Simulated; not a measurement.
# Hf2Co4Mg3P2, a composed functional +U: a self-consistent calculation at fixed positions

Program: an electronic-structure code (development build), plane waves with its own PAW datasets. The cell is a stack of two films. It was generated, and needn't be a real material.

## Input

Lengths are in Å, energies in eV and positions fractional. Keys for the starting density, mixing and convergence are left out.

```yaml
crystal:
  lattice:
    - [4.711631, -0.022661, 0.077171]
    - [2.37544, -4.069221, 0.037432]
    - [0.185721, 0.003206, 10.853947]
  atoms:
    - { symbol: Hf, position: [0.84736, 0.167735, 0.077988] }
    - { symbol: Hf, position: [0.237014, 0.459543, 0.186996] }
    - { symbol: Co, position: [0.718085, 0.987435, 0.34753] }
    - { symbol: Co, position: [0.267172, 0.948137, 0.352007] }
    - { symbol: Co, position: [0.760529, 0.459535, 0.354586] }
    - { symbol: Co, position: [0.567913, 0.788839, 0.124004] }
    - { symbol: Mg, position: [0.659671, 0.61294, 0.923575] }
    - { symbol: P, position: [0.001492, 0.989476, 0.549271] }
    - { symbol: P, position: [0.346364, 0.274993, 0.82577] }
    - { symbol: Mg, position: [0.997395, 0.945941, 0.756614] }
    - { symbol: Mg, position: [0.343267, 0.255299, 0.593183] }
kpoints:
  mp_grid: { grid: [5, 5, 2], shift: [0.5, 0.0, 0.5] }
magnetization:
  spin_polarized: false
scf:
  occupations: { method: fermi_dirac, width: 0.0112 }
  lower_state_search: "off"
hamiltonian:
  pseudopotentials: { kind: paw }
  xc:
    exchange: { pbe: { weight: 1.0, kappa: 0.7, mu: 0.1354 } }
    correlation: pbe
  hubbard:
    projectors: all-electron-ortho-atomic
    sites: [{ species: Co, l: d, u_eff: 5.84 }]
basis:
  ecutwfc: 420
```

## Result

- Free energy: -58763.5482 eV per cell, -5342.1407 eV per atom (its zero depends on the PAW datasets)
- Energy extrapolated to zero smearing: -58763.5469 eV per cell
- Valence electrons: 160
- k-points at the start of the run: 25
- Spin: not polarised

Electrons near each atom are the smooth valence density's integral over a sphere (radii in Å: Hf 1.40, Co 1.39, Mg 1.40, P 1.39). The spheres may overlap, only waves up to 11 Å⁻¹ are summed, and the values aren't ionic charges.

| Atom | Electrons |
|---|---|
| Hf 1 | 24.06 |
| Hf 2 | 23.90 |
| Co 3 | 16.78 |
| Co 4 | 16.88 |
| Co 5 | 16.57 |
| Co 6 | 16.92 |
| Mg 7 | 9.18 |
| P 8 | 4.57 |
| P 9 | 4.34 |
| Mg 10 | 9.08 |
| Mg 11 | 8.92 |

Eigenvalues of the Hubbard occupation matrices (for one spin):

- Co 3 3d: 0.36 0.83 0.92 0.95 0.95
- Co 4 3d: 0.45 0.81 0.90 0.93 0.95
- Co 5 3d: 0.19 0.87 0.93 0.96 0.97
- Co 6 3d: 0.68 0.73 0.88 0.88 0.90

Long-wave Fourier components of the smooth valence density, as its integral over the cell times exp(-iG·r), in electrons:

| h k l | d, Å | Re | Im |
|---|---|---|---|
| 0 0 1 | 10.849 | 12.6 | -61.6 |
| 0 0 2 | 5.425 | -15.9 | -5.48 |
| 1 1 0 | 4.090 | 7.12 | -6.54 |
| 0 1 0 | 4.058 | 11.4 | -9.58 |
| 1 0 0 | 4.056 | -2.76 | 14.2 |
| 1 1 1 | 3.864 | 3.02 | 0.62 |
| 1 0 1 | 3.836 | 7.38 | 21.0 |
| 0 1 -1 | 3.802 | -11.9 | -3.18 |
| 0 1 1 | 3.800 | -11.3 | 5.38 |
| 1 1 -1 | 3.792 | 14.1 | -7.24 |
| 1 0 -1 | 3.764 | -6.66 | 5.19 |
| 0 0 3 | 3.616 | 11.0 | -26.5 |
| 1 1 2 | 3.312 | 28.8 | -15.0 |
| 1 0 2 | 3.295 | -19.6 | 17.5 |

This state isn't known to be the ground state.
